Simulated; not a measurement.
# Al3C3, a composed functional: a self-consistent calculation at fixed positions

Program: an electronic-structure code (development build), plane waves with its own PAW datasets. The cell is a crystal's, with a point defect. It was generated, and needn't be a real material.

## Input

Lengths are in Å, energies in eV and positions fractional. Keys for the starting density, mixing and convergence are left out.

```yaml
crystal:
  lattice:
    - [3.339429, -0.019289, 0.015221]
    - [-1.686419, 3.008215, -0.011822]
    - [-1.637212, 0.997004, 8.506733]
  atoms:
    - { symbol: Al, position: [0.092903, 0.871545, 0.381889] }
    - { symbol: Al, position: [0.899208, 0.136218, 0.624039] }
    - { symbol: C, position: [0.230538, 0.779154, 0.666104] }
    - { symbol: C, position: [0.800792, 0.243869, 0.33921] }
    - { symbol: Al, position: [0.273068, 0.711082, 0.872851] }
    - { symbol: C, position: [0.982798, 0.045814, 0.989406] }
kpoints:
  mp_grid: { grid: [6, 6, 2], shift: [0.0, 0.5, 0.0] }
magnetization:
  spin_polarized: false
scf:
  occupations: { method: cold, width: 0.0957 }
  lower_state_search: "off"
hamiltonian:
  pseudopotentials: { kind: paw }
  xc:
    exchange: { pbe: { weight: 1.0, kappa: 0.985, mu: 0.2547 } }
    correlation: pbe
basis:
  ecutwfc: 420
```

## Result

- Free energy: -2385.4507 eV per cell, -397.5751 eV per atom (its zero depends on the PAW datasets)
- Energy extrapolated to zero smearing: -2385.4498 eV per cell
- Valence electrons: 21
- k-points at the start of the run: 36
- Spin: not polarised

Electrons near each atom are the smooth valence density's integral over a sphere (radii in Å: Al 1.40, C 1.06). The spheres may overlap, only waves up to 11 Å⁻¹ are summed, and the values aren't ionic charges.

| Atom | Electrons |
|---|---|
| Al 1 | 2.69 |
| Al 2 | 2.75 |
| C 3 | 4.10 |
| C 4 | 3.72 |
| Al 5 | 2.77 |
| C 6 | 3.34 |

Long-wave Fourier components of the smooth valence density, as its integral over the cell times exp(-iG·r), in electrons:

| h k l | d, Å | Re | Im |
|---|---|---|---|
| 0 0 1 | 8.515 | -1.97 | 2.07 |
| 0 0 2 | 4.258 | 0.14 | 1.69 |
| 0 1 0 | 2.979 | 3.18 | -0.13 |
| 0 1 1 | 2.917 | -2.62 | 0.13 |
| 1 -1 -1 | 2.909 | 3.39 | 1.24 |
| 1 0 0 | 2.887 | 3.79 | -0.34 |
| 1 -1 0 | 2.863 | -2.75 | 1.14 |
| 0 0 3 | 2.838 | 7.09 | 0.29 |
| 1 0 -1 | 2.827 | -2.79 | 0.21 |
| 0 1 -1 | 2.717 | 4.89 | -0.81 |
| 1 -1 -2 | 2.655 | 4.64 | 0.56 |
| 1 0 1 | 2.650 | 4.60 | -0.08 |
| 0 1 2 | 2.583 | 4.75 | -0.81 |
| 1 -1 1 | 2.553 | 4.27 | 0.48 |

This state isn't known to be the ground state.
